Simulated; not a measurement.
# B2O6Ti2, r2SCAN: a self-consistent calculation at fixed positions

Program: an electronic-structure code (development build), plane waves with its own PAW datasets. The cell is a known structure type with other elements put in, then strained and with its atoms displaced. It was generated, and needn't be a real material.

## Input

Lengths are in Å, energies in eV and positions fractional. Keys for the starting density, mixing and convergence are left out.

```yaml
crystal:
  lattice:
    - [2.246444, 3.965792, -0.022921]
    - [-2.449918, 4.083267, -0.089794]
    - [0.137626, -2.750947, 4.809078]
  atoms:
    - { symbol: B, position: [0.245291, 0.255105, 0.748887] }
    - { symbol: B, position: [0.739863, 0.749338, 0.255591] }
    - { symbol: O, position: [0.959061, 0.252316, 0.74795] }
    - { symbol: O, position: [0.53945, 0.958909, 0.747983] }
    - { symbol: O, position: [0.239223, 0.54686, 0.734912] }
    - { symbol: O, position: [0.049305, 0.74693, 0.239825] }
    - { symbol: O, position: [0.460666, 0.063468, 0.258722] }
    - { symbol: O, position: [0.735445, 0.490325, 0.259858] }
    - { symbol: Ti, position: [0.005686, 0.991702, 0.004942] }
    - { symbol: Ti, position: [0.481063, 0.50476, 0.499201] }
kpoints:
  mp_grid: { grid: [5, 5, 4], shift: [0.0, 0.0, 0.0] }
magnetization:
  spin_polarized: false
scf:
  occupations: { method: fermi_dirac }
  lower_state_search: "off"
hamiltonian:
  pseudopotentials: { kind: paw }
  xc: r2scan
basis:
  ecutwfc: 500
```

## Result

- Free energy: -8744.9687 eV per cell, -874.4969 eV per atom (its zero depends on the PAW datasets)
- Energy extrapolated to zero smearing: -8744.8267 eV per cell
- Valence electrons: 66
- k-points at the start of the run: 51
- Spin: not polarised

Electrons near each atom are the smooth valence density's integral over a sphere (radii in Å: B 1.15, O 0.95, Ti 1.40). The spheres may overlap, only waves up to 11 Å⁻¹ are summed, and the values aren't ionic charges.

| Atom | Electrons |
|---|---|
| B 1 | 5.44 |
| B 2 | 5.53 |
| O 3 | 5.99 |
| O 4 | 5.96 |
| O 5 | 5.97 |
| O 6 | 5.92 |
| O 7 | 5.97 |
| O 8 | 6.06 |
| Ti 9 | 11.28 |
| Ti 10 | 11.58 |

Long-wave Fourier components of the smooth valence density, as its integral over the cell times exp(-iG·r), in electrons:

| h k l | d, Å | Re | Im |
|---|---|---|---|
| 0 0 1 | 4.769 | -1.02 | -0.32 |
| 0 1 0 | 3.938 | -0.57 | 1.21 |
| 1 1 -1 | 3.897 | -0.23 | -0.19 |
| 1 0 0 | 3.832 | -0.18 | -1.56 |
| 0 1 -1 | 3.646 | 8.78 | 0.25 |
| 1 1 0 | 3.464 | 7.77 | 1.27 |
| 1 0 -1 | 3.454 | 9.03 | -0.07 |
| 1 1 -2 | 2.709 | 18.1 | 1.44 |
| 1 0 1 | 2.670 | 19.4 | 1.27 |
| 0 1 1 | 2.657 | 19.5 | 0.66 |
| 0 1 -2 | 2.398 | -0.39 | 0.09 |
| 0 0 2 | 2.384 | -12.3 | -0.77 |
| 1 2 -1 | 2.378 | 1.59 | 2.67 |
| 1 -1 0 | 2.345 | 3.25 | -0.20 |

This state isn't known to be the ground state.
